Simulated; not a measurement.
# Nb2Mn2Yb, HSE06: a self-consistent calculation at fixed positions

Program: an electronic-structure code (development build), plane waves with its own PAW datasets. The cell is a known structure type with other elements put in, then strained and with its atoms displaced. It was generated, and needn't be a real material.

## Input

Lengths are in Å, energies in eV and positions fractional. Keys for the starting density, mixing and convergence are left out.

```yaml
crystal:
  lattice:
    - [-0.054231, 4.09235, -0.053578]
    - [3.959969, -0.054231, 0.012676]
    - [1.935719, 2.09155, -5.620034]
  atoms:
    - { symbol: Nb, position: [0.350917, 0.365872, 0.197236] }
    - { symbol: Nb, position: [0.615291, 0.61285, 0.743449] }
    - { symbol: Mn, position: [0.768097, 0.240792, 0.494799] }
    - { symbol: Mn, position: [0.273153, 0.746768, 0.486325] }
    - { symbol: Yb, position: [0.017029, 0.935643, 0.973312] }
kpoints:
  mp_grid: { grid: [3, 3, 2], shift: [0, 0, 0] }
magnetization:
  spin_polarized: false
scf:
  occupations: { method: fermi_dirac, width: 0.0573 }
hamiltonian:
  pseudopotentials: { kind: paw }
  xc: hse06
basis:
  ecutwfc: 420
```

## Result

The hybrid ran on the mesh above. Its free energy and density were then corrected to a 5×5×3 mesh, by adding the change that a PBE run showed between the two meshes.

- Free energy: -30690.3499 eV per cell, -6138.0700 eV per atom (its zero depends on the PAW datasets)
- Valence electrons: 80
- k-points at the start of the run: 10
- Spin: not polarised

Electrons near each atom are the smooth valence density's integral over a sphere (radii in Å: Nb 1.40, Mn 1.40, Yb 1.40). The spheres may overlap, only waves up to 11 Å⁻¹ are summed, and the values aren't ionic charges.

| Atom | Electrons |
|---|---|
| Nb 1 | 11.58 |
| Nb 2 | 11.78 |
| Mn 3 | 14.86 |
| Mn 4 | 14.75 |
| Yb 5 | 22.24 |

Long-wave Fourier components of the smooth valence density, as its integral over the cell times exp(-iG·r), in electrons:

| h k l | d, Å | Re | Im |
|---|---|---|---|
| 0 0 1 | 5.598 | -2.97 | 2.51 |
| 1 0 1 | 3.874 | 4.84 | -2.95 |
| 1 0 0 | 3.810 | 6.79 | -3.10 |
| 0 1 0 | 3.739 | 5.53 | 6.53 |
| 0 1 1 | 3.726 | 2.84 | 6.69 |
| 1 -1 0 | 2.884 | 6.93 | -3.90 |
| 1 1 1 | 2.807 | 5.77 | 12.1 |
| 0 0 2 | 2.799 | 23.5 | 3.21 |
| 1 0 2 | 2.793 | 21.0 | 6.06 |
| 0 1 -1 | 2.723 | 21.3 | 2.84 |
| 1 0 -1 | 2.722 | 23.4 | -5.04 |
| 0 1 2 | 2.708 | 16.1 | 12.8 |
| 1 -1 1 | 2.587 | 34.8 | -6.60 |
| 1 -1 -1 | 2.540 | 30.4 | -13.6 |

This state isn't known to be the ground state.
